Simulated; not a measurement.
# MgCl2, PBE: a self-consistent calculation at fixed positions

Program: an electronic-structure code (development build), plane waves with its own PAW datasets. The cell is a known structure type with other elements put in, at an estimated volume. It was generated, and needn't be a real material.

## Input

Lengths are in Å, energies in eV and positions fractional. Keys for the starting density, mixing and convergence are left out.

```yaml
crystal:
  lattice:
    - [3.661141, 0.0, 0.0]
    - [-1.83057, 3.170644, 0.0]
    - [0.0, 0.0, 6.015417]
  atoms:
    - { symbol: Mg, position: [0.0, 0.0, 0.0] }
    - { symbol: Cl, position: [0.33333, 0.66667, 0.25] }
    - { symbol: Cl, position: [0.66667, 0.33333, 0.75] }
kpoints:
  mp_grid: { grid: [6, 6, 3], shift: [0.0, 0.0, 0.5] }
magnetization:
  spin_polarized: false
scf:
  occupations: { method: fermi_dirac }
  lower_state_search: "off"
hamiltonian:
  pseudopotentials: { kind: paw }
  xc: pbe
basis:
  ecutwfc: 420
```

## Result

- Free energy: -4088.2699 eV per cell, -1362.7566 eV per atom (its zero depends on the PAW datasets)
- Energy extrapolated to zero smearing: -4088.2699 eV per cell
- Valence electrons: 24
- k-points at the start of the run: 17
- Spin: not polarised

Electrons near each atom are the smooth valence density's integral over a sphere (radii in Å: Mg 1.40, Cl 1.28). The spheres may overlap, only waves up to 11 Å⁻¹ are summed, and the values aren't ionic charges.

| Atom | Electrons |
|---|---|
| Mg 1 | 8.85 |
| Cl 2 | 6.23 |
| Cl 3 | 6.23 |

Long-wave Fourier components of the smooth valence density, as its integral over the cell times exp(-iG·r), in electrons:

| h k l | d, Å | Re | Im |
|---|---|---|---|
| 0 0 1 | 6.015 | 8.74 | 0.00 |
| 0 1 0 | 3.171 | 3.39 | 0.00 |
| 1 0 0 | 3.171 | 3.39 | 0.00 |
| 1 -1 0 | 3.171 | 3.39 | 0.00 |
| 0 1 1 | 2.805 | 12.3 | 0.00 |
| 0 1 -1 | 2.805 | 1.28 | 0.00 |
| 1 0 1 | 2.805 | 1.28 | 0.00 |
| 1 0 -1 | 2.805 | 12.3 | 0.00 |
| 1 -1 1 | 2.805 | 12.3 | 0.00 |
| 1 -1 -1 | 2.805 | 1.28 | 0.00 |
| 0 1 2 | 2.182 | 8.02 | 0.00 |
| 0 1 -2 | 2.182 | 7.77 | 0.00 |
| 1 0 2 | 2.182 | 7.77 | 0.00 |
| 1 0 -2 | 2.182 | 8.02 | 0.00 |

This state isn't known to be the ground state.
